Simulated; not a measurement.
# Zn2Br4, a composed functional: a self-consistent calculation at fixed positions

Program: an electronic-structure code (development build), plane waves with its own PAW datasets. The cell is a known structure type with other elements put in, at an estimated volume, with no exact symmetry. It was generated, and needn't be a real material.

## Input

Lengths are in Å, energies in eV and positions fractional. Keys for the starting density, mixing and convergence are left out.

```yaml
crystal:
  lattice:
    - [5.8573073, 3.44057627, -0.0364826]
    - [-1.98040799, 3.48902594, 0.07691296]
    - [-0.07631537, -2.22862621, 6.05089801]
  atoms:
    - { symbol: Zn, position: [0.993345, 0.018952, 0.023315] }
    - { symbol: Zn, position: [0.472975, 0.564397, 0.003883] }
    - { symbol: Br, position: [0.133102, 0.390739, 0.767099] }
    - { symbol: Br, position: [0.611334, 0.854592, 0.774571] }
    - { symbol: Br, position: [0.403647, 0.145011, 0.269374] }
    - { symbol: Br, position: [0.868098, 0.662044, 0.2405] }
kpoints:
  mp_grid: { grid: [3, 5, 3], shift: [0.0, 0.0, 0.5] }
magnetization:
  spin_polarized: false
scf:
  occupations: { method: fermi_dirac, width: 0.0255 }
  lower_state_search: "off"
hamiltonian:
  pseudopotentials: { kind: paw }
  xc: { exchange: rpbe, correlation: lda }
basis:
  ecutwfc: 420
```

## Result

- Free energy: -18036.9878 eV per cell, -3006.1646 eV per atom (its zero depends on the PAW datasets)
- Energy extrapolated to zero smearing: -18036.9878 eV per cell
- Valence electrons: 52
- k-points at the start of the run: 23
- Spin: not polarised

Electrons near each atom are the smooth valence density's integral over a sphere (radii in Å: Zn 1.40, Br 1.40). The spheres may overlap, only waves up to 11 Å⁻¹ are summed, and the values aren't ionic charges.

| Atom | Electrons |
|---|---|
| Zn 1 | 10.81 |
| Zn 2 | 11.02 |
| Br 3 | 6.10 |
| Br 4 | 6.14 |
| Br 5 | 6.10 |
| Br 6 | 6.12 |

Long-wave Fourier components of the smooth valence density, as its integral over the cell times exp(-iG·r), in electrons:

| h k l | d, Å | Re | Im |
|---|---|---|---|
| 1 0 0 | 6.664 | -1.32 | -0.97 |
| 0 0 1 | 6.080 | 22.3 | -1.86 |
| 1 0 -1 | 4.999 | -0.89 | 0.38 |
| 1 0 1 | 4.112 | 1.59 | -1.59 |
| 0 1 0 | 3.853 | 0.39 | 3.53 |
| 0 1 -1 | 3.764 | 0.63 | 5.54 |
| 1 1 -1 | 3.397 | 14.8 | -1.31 |
| 1 -1 0 | 3.395 | 16.9 | 6.36 |
| 2 0 0 | 3.332 | 18.2 | 3.50 |
| 1 1 0 | 3.279 | 4.03 | -1.28 |
| 2 0 -1 | 3.194 | 3.84 | 4.71 |
| 1 -1 1 | 3.169 | 3.51 | 5.01 |
| 0 0 2 | 3.040 | 5.11 | -0.97 |
| 1 0 -2 | 2.993 | -0.24 | 1.81 |

This state isn't known to be the ground state.
